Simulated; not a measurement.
# Yb2Si4, a composed functional: a self-consistent calculation at fixed positions

Program: an electronic-structure code (development build), plane waves with its own PAW datasets. The cell is a known structure type with other elements put in, at an estimated volume. It was generated, and needn't be a real material.

## Input

Lengths are in Å, energies in eV and positions fractional. Keys for the starting density, mixing and convergence are left out.

```yaml
crystal:
  lattice:
    - [3.920381, 0.0, 0.0]
    - [1.96019, -7.70884, 0.0]
    - [0.0, 0.0, -3.786399]
  atoms:
    - { symbol: Yb, position: [0.10358, 0.79284, 0.75] }
    - { symbol: Yb, position: [0.89642, 0.20716, 0.25] }
    - { symbol: Si, position: [0.7473, 0.5054, 0.75] }
    - { symbol: Si, position: [0.2527, 0.4946, 0.25] }
    - { symbol: Si, position: [0.44727, 0.10546, 0.75] }
    - { symbol: Si, position: [0.55273, 0.89454, 0.25] }
kpoints:
  mp_grid: { grid: [5, 3, 5], shift: [0.0, 0.0, 0.0] }
magnetization:
  spin_polarized: false
scf:
  occupations: { method: fermi_dirac, width: 0.0129 }
  lower_state_search: "off"
hamiltonian:
  pseudopotentials: { kind: paw }
  xc: { exchange: { rpbe: 0.81, b88: 0.19 }, correlation: pbe }
basis:
  ecutwfc: 420
```

## Result

- Free energy: -30179.2568 eV per cell, -5029.8761 eV per atom (its zero depends on the PAW datasets)
- Energy extrapolated to zero smearing: -30179.2550 eV per cell
- Valence electrons: 64
- k-points at the start of the run: 24
- Spin: not polarised

Electrons near each atom are the smooth valence density's integral over a sphere (radii in Å: Yb 1.40, Si 1.40). The spheres may overlap, only waves up to 11 Å⁻¹ are summed, and the values aren't ionic charges.

| Atom | Electrons |
|---|---|
| Yb 1 | 22.19 |
| Yb 2 | 22.19 |
| Si 3 | 3.16 |
| Si 4 | 3.16 |
| Si 5 | 3.40 |
| Si 6 | 3.40 |

Long-wave Fourier components of the smooth valence density, as its integral over the cell times exp(-iG·r), in electrons:

| h k l | d, Å | Re | Im |
|---|---|---|---|
| 0 1 0 | 7.709 | 10.5 | 0.00 |
| 0 2 0 | 3.854 | -27.5 | 0.00 |
| 1 0 0 | 3.800 | 26.0 | 0.00 |
| 1 1 0 | 3.800 | 26.0 | 0.00 |
| 0 1 1 | 3.399 | -32.1 | 0.00 |
| 0 1 -1 | 3.399 | 32.1 | 0.00 |
| 1 2 0 | 3.117 | -13.7 | 0.00 |
| 1 -1 0 | 3.117 | -13.7 | 0.00 |
| 0 2 1 | 2.701 | -14.1 | 0.00 |
| 0 2 -1 | 2.701 | 14.1 | 0.00 |
| 1 0 1 | 2.682 | 17.5 | 0.00 |
| 1 0 -1 | 2.682 | -17.5 | 0.00 |
| 1 1 1 | 2.682 | -17.5 | 0.00 |
| 1 1 -1 | 2.682 | 17.5 | 0.00 |

This state isn't known to be the ground state.
